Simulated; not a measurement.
# RbAlMo2O8, r2SCAN: a self-consistent calculation at fixed positions

Program: an electronic-structure code (development build), plane waves with its own PAW datasets. The cell is a slab in vacuum. It was generated, and needn't be a real material.

## Input

Lengths are in Å, energies in eV and positions fractional. Keys for the starting density, mixing and convergence are left out.

```yaml
crystal:
  lattice:
    - [5.415609, 0.0, 0.0]
    - [-2.706921, -4.689858, 0.0]
    - [0.0, 0.0, 23.17582998]
  atoms:
    - { symbol: Rb, position: [0.992619, 0.002812, 0.60637637] }
    - { symbol: Al, position: [0.000115, 0.998484, 0.43543526] }
    - { symbol: Mo, position: [0.676056, 0.340557, 0.5029797] }
    - { symbol: Mo, position: [0.327049, 0.665453, 0.36676141] }
    - { symbol: O, position: [0.656815, 0.335181, 0.57670514] }
    - { symbol: O, position: [0.341313, 0.671253, 0.63323859] }
    - { symbol: O, position: [0.32253, 0.163996, 0.48185784] }
    - { symbol: O, position: [0.840079, 0.685931, 0.48029633] }
    - { symbol: O, position: [0.846028, 0.168616, 0.48093548] }
    - { symbol: O, position: [0.162524, 0.316732, 0.38751877] }
    - { symbol: O, position: [0.680164, 0.841096, 0.38901611] }
    - { symbol: O, position: [0.154843, 0.836518, 0.38898616] }
kpoints:
  mp_grid: { grid: [4, 4, 1], shift: [0.0, 0.0, 0.0] }
magnetization:
  spin_polarized: false
scf:
  occupations: { method: fermi_dirac, width: 0.0452 }
  lower_state_search: "off"
hamiltonian:
  pseudopotentials: { kind: paw }
  xc: r2scan
efield:
  axis: 3
  dipole_correction: true
basis:
  ecutwfc: 500
```

## Result

- Free energy: -18301.4565 eV per cell, -1525.1214 eV per atom (its zero depends on the PAW datasets)
- Energy extrapolated to zero smearing: -18301.3669 eV per cell
- Valence electrons: 88
- k-points at the start of the run: 10
- Spin: not polarised

Electrons near each atom are the smooth valence density's integral over a sphere (radii in Å: Rb 1.40, Al 1.40, Mo 1.40, O 0.95). The spheres may overlap, only waves up to 11 Å⁻¹ are summed, and the values aren't ionic charges.

| Atom | Electrons |
|---|---|
| Rb 1 | 7.44 |
| Al 2 | 4.40 |
| Mo 3 | 15.20 |
| Mo 4 | 14.35 |
| O 5 | 5.75 |
| O 6 | 5.23 |
| O 7 | 5.91 |
| O 8 | 5.96 |
| O 9 | 5.97 |
| O 10 | 5.89 |
| O 11 | 5.86 |
| O 12 | 5.92 |

Long-wave Fourier components of the smooth valence density, as its integral over the cell times exp(-iG·r), in electrons:

| h k l | d, Å | Re | Im |
|---|---|---|---|
| 0 0 1 | 23.176 | -73.5 | -12.1 |
| 0 0 2 | 11.588 | 38.6 | 17.2 |
| 0 0 3 | 7.725 | -3.39 | -13.5 |
| 0 0 4 | 5.794 | -14.5 | 4.67 |
| 1 0 0 | 4.690 | -0.74 | 0.25 |
| 0 1 0 | 4.690 | -1.78 | 0.14 |
| 1 -1 0 | 4.690 | -0.87 | 0.20 |
| 0 0 5 | 4.635 | 10.1 | 2.92 |
| 1 0 1 | 4.597 | -7.86 | -4.78 |
| 1 0 -1 | 4.597 | 8.16 | -5.56 |
| 0 1 1 | 4.597 | 8.82 | 5.98 |
| 0 1 -1 | 4.597 | -6.51 | 3.56 |
| 1 -1 1 | 4.596 | 7.63 | 6.10 |
| 1 -1 -1 | 4.596 | -7.08 | 3.43 |

This state isn't known to be the ground state.
